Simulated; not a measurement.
# F3La, PBE: a self-consistent calculation at fixed positions

Program: an electronic-structure code (development build), plane waves with its own PAW datasets. The cell matches entry 1532322 of the Crystallography Open Database, at 1.023 times its volume per atom.

## Input

Lengths are in Å, energies in eV and positions fractional. Keys for the starting density, mixing and convergence are left out.

```yaml
crystal:
  lattice:
    - [0.0, 3.797626, 0.0]
    - [3.797626, 0.0, 0.0]
    - [1.898813, 1.898813, -3.312973]
  atoms:
    - { symbol: F, position: [0.25, 0.75, 0.5] }
    - { symbol: F, position: [0.75, 0.25, 0.5] }
    - { symbol: La, position: [0.0, 0.0, 0.0] }
    - { symbol: F, position: [0.5, 0.5, 0.0] }
kpoints:
  mp_grid: { grid: [6, 6, 5], shift: [0.5, 0.5, 0.5] }
magnetization:
  spin_polarized: false
scf:
  occupations: { method: fermi_dirac }
  lower_state_search: "off"
hamiltonian:
  pseudopotentials: { kind: paw }
  xc: pbe
basis:
  ecutwfc: 420
```

## Result

- Free energy: -8682.6857 eV per cell, -2170.6714 eV per atom (its zero depends on the PAW datasets)
- Energy extrapolated to zero smearing: -8682.6857 eV per cell
- Valence electrons: 32
- k-points at the start of the run: 54
- Spin: not polarised

Electrons near each atom are the smooth valence density's integral over a sphere (radii in Å: F 0.96, La 1.40). The spheres may overlap, only waves up to 11 Å⁻¹ are summed, and the values aren't ionic charges.

| Atom | Electrons |
|---|---|
| F 1 | 6.75 |
| F 2 | 6.75 |
| La 3 | 8.08 |
| F 4 | 6.72 |

Long-wave Fourier components of the smooth valence density, as its integral over the cell times exp(-iG·r), in electrons:

| h k l | d, Å | Re | Im |
|---|---|---|---|
| 0 0 1 | 3.313 | -1.11 | 0.00 |
| 0 1 0 | 3.295 | -1.17 | 0.00 |
| 0 1 1 | 3.295 | -1.17 | 0.00 |
| 1 0 0 | 3.295 | -1.17 | 0.00 |
| 1 0 1 | 3.295 | -1.17 | 0.00 |
| 1 1 1 | 2.685 | -1.84 | 0.00 |
| 1 -1 0 | 2.685 | -1.84 | 0.00 |
| 1 1 0 | 2.086 | 14.3 | 0.00 |
| 1 1 2 | 2.086 | 14.3 | 0.00 |
| 1 -1 1 | 2.086 | 14.3 | 0.00 |
| 1 -1 -1 | 2.086 | 14.3 | 0.00 |
| 0 1 2 | 1.909 | -2.57 | 0.00 |
| 0 1 -1 | 1.909 | -2.57 | 0.00 |
| 1 0 2 | 1.909 | -2.57 | 0.00 |

This state isn't known to be the ground state.
